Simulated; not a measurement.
# Mn2Nb7, PBE: a self-consistent calculation at fixed positions

Program: an electronic-structure code (development build), plane waves with its own PAW datasets. The cell is a known structure type with other elements put in, at an estimated volume. It was generated, and needn't be a real material.

## Input

Lengths are in Å, energies in eV and positions fractional. Keys for the starting density, mixing and convergence are left out.

```yaml
crystal:
  lattice:
    - [4.665457, 0.0, 0.0]
    - [-2.332729, 4.040408, 0.0]
    - [0.0, 0.0, 8.434354]
  atoms:
    - { symbol: Mn, position: [0.3333, 0.6667, 0.25] }
    - { symbol: Mn, position: [0.6667, 0.3333, 0.75] }
    - { symbol: Nb, position: [0.3333, 0.6667, 0.917] }
    - { symbol: Nb, position: [0.6667, 0.3333, 0.083] }
    - { symbol: Nb, position: [0.3333, 0.6667, 0.583] }
    - { symbol: Nb, position: [0.6667, 0.3333, 0.417] }
    - { symbol: Nb, position: [0.0, 0.0, 0.333] }
    - { symbol: Nb, position: [0.0, 0.0, 0.667] }
    - { symbol: Nb, position: [0.0, 0.0, 0.0] }
kpoints:
  mp_grid: { grid: [5, 5, 2], shift: [0.0, 0.0, 0.0] }
magnetization:
  spin_polarized: false
scf:
  occupations: { method: fermi_dirac }
  lower_state_search: "off"
hamiltonian:
  pseudopotentials: { kind: paw }
  xc: pbe
basis:
  ecutwfc: 420
```

## Result

- Free energy: -39662.0570 eV per cell, -4406.8952 eV per atom (its zero depends on the PAW datasets)
- Energy extrapolated to zero smearing: -39661.8649 eV per cell
- Valence electrons: 121
- k-points at the start of the run: 18
- Spin: not polarised

Electrons near each atom are the smooth valence density's integral over a sphere (radii in Å: Mn 1.40, Nb 1.40). The spheres may overlap, only waves up to 11 Å⁻¹ are summed, and the values aren't ionic charges.

| Atom | Electrons |
|---|---|
| Mn 1 | 14.47 |
| Mn 2 | 14.47 |
| Nb 3 | 11.39 |
| Nb 4 | 11.39 |
| Nb 5 | 11.40 |
| Nb 6 | 11.40 |
| Nb 7 | 11.46 |
| Nb 8 | 11.46 |
| Nb 9 | 11.62 |

Long-wave Fourier components of the smooth valence density, as its integral over the cell times exp(-iG·r), in electrons:

| h k l | d, Å | Re | Im |
|---|---|---|---|
| 0 0 1 | 8.434 | 0.04 | 0.00 |
| 0 0 2 | 4.217 | -6.23 | 0.00 |
| 0 1 0 | 4.040 | -3.17 | 0.00 |
| 1 0 0 | 4.040 | -3.17 | 0.00 |
| 1 -1 0 | 4.040 | -3.20 | 0.00 |
| 0 1 1 | 3.644 | 5.97 | 0.00 |
| 0 1 -1 | 3.644 | -5.87 | 0.00 |
| 1 0 1 | 3.644 | -5.87 | 0.00 |
| 1 0 -1 | 3.644 | 5.97 | 0.00 |
| 1 -1 1 | 3.644 | 5.97 | 0.00 |
| 1 -1 -1 | 3.644 | -5.87 | 0.00 |
| 0 1 2 | 2.917 | 3.58 | 0.00 |
| 0 1 -2 | 2.917 | 3.63 | 0.00 |
| 1 0 2 | 2.917 | 3.63 | 0.00 |

This state isn't known to be the ground state.
